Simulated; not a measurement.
# Sb2F8Ca2, PBE: a self-consistent calculation at fixed positions

Program: an electronic-structure code (development build), plane waves with its own PAW datasets. The cell is a known structure type with other elements put in, then strained and with its atoms displaced. It was generated, and needn't be a real material.

## Input

Lengths are in Å, energies in eV and positions fractional. Keys for the starting density, mixing and convergence are left out.

```yaml
crystal:
  lattice:
    - [-0.08322, 5.609141, 0.019421]
    - [5.653786, -0.08322, 0.051393]
    - [2.732123, 2.742872, -5.926482]
  atoms:
    - { symbol: Sb, position: [0.042354, 0.983026, 0.010266] }
    - { symbol: Sb, position: [0.729023, 0.257009, 0.502753] }
    - { symbol: F, position: [0.246345, 0.359378, 0.782504] }
    - { symbol: F, position: [0.134218, 0.159395, 0.319273] }
    - { symbol: F, position: [0.949667, 0.841343, 0.810675] }
    - { symbol: F, position: [0.584002, 0.527082, 0.336028] }
    - { symbol: F, position: [0.524393, 0.903041, 0.67341] }
    - { symbol: F, position: [0.620879, 0.106587, 0.168076] }
    - { symbol: F, position: [0.807266, 0.414294, 0.694145] }
    - { symbol: F, position: [0.151038, 0.762609, 0.18258] }
    - { symbol: Ca, position: [0.495453, 0.470927, 0.020475] }
    - { symbol: Ca, position: [0.234026, 0.76926, 0.502117] }
kpoints:
  mp_grid: { grid: [4, 4, 3], shift: [0.0, 0.5, 0.0] }
magnetization:
  spin_polarized: false
scf:
  occupations: { method: fermi_dirac }
  lower_state_search: "off"
hamiltonian:
  pseudopotentials: { kind: paw }
  xc: pbe
basis:
  ecutwfc: 420
```

## Result

- Free energy: -23074.4866 eV per cell, -1922.8739 eV per atom (its zero depends on the PAW datasets)
- Energy extrapolated to zero smearing: -23074.4296 eV per cell
- Valence electrons: 106
- k-points at the start of the run: 24
- Spin: not polarised

Electrons near each atom are the smooth valence density's integral over a sphere (radii in Å: Sb 1.40, F 0.96, Ca 1.40). The spheres may overlap, only waves up to 11 Å⁻¹ are summed, and the values aren't ionic charges.

| Atom | Electrons |
|---|---|
| Sb 1 | 13.87 |
| Sb 2 | 13.34 |
| F 3 | 6.72 |
| F 4 | 6.71 |
| F 5 | 6.72 |
| F 6 | 6.75 |
| F 7 | 6.75 |
| F 8 | 6.70 |
| F 9 | 6.73 |
| F 10 | 6.92 |
| Ca 11 | 8.38 |
| Ca 12 | 8.37 |

Long-wave Fourier components of the smooth valence density, as its integral over the cell times exp(-iG·r), in electrons:

| h k l | d, Å | Re | Im |
|---|---|---|---|
| 0 0 1 | 5.961 | -1.78 | -0.28 |
| 0 1 0 | 5.143 | 6.78 | -5.82 |
| 1 0 0 | 5.088 | 2.98 | 1.08 |
| 0 1 1 | 5.071 | 6.44 | 3.22 |
| 1 0 1 | 5.060 | 4.64 | -6.06 |
| 1 -1 0 | 4.041 | 0.70 | -12.3 |
| 1 1 1 | 3.923 | -0.23 | -0.78 |
| 1 -1 1 | 3.357 | 21.9 | -5.07 |
| 1 -1 -1 | 3.333 | 30.7 | -1.35 |
| 1 1 0 | 3.304 | 30.2 | 0.78 |
| 0 1 -1 | 3.279 | 9.09 | 9.15 |
| 1 0 -1 | 3.253 | 12.0 | -11.7 |
| 1 1 2 | 3.251 | 35.4 | -1.37 |
| 1 0 2 | 3.231 | 5.77 | 9.69 |

This state isn't known to be the ground state.
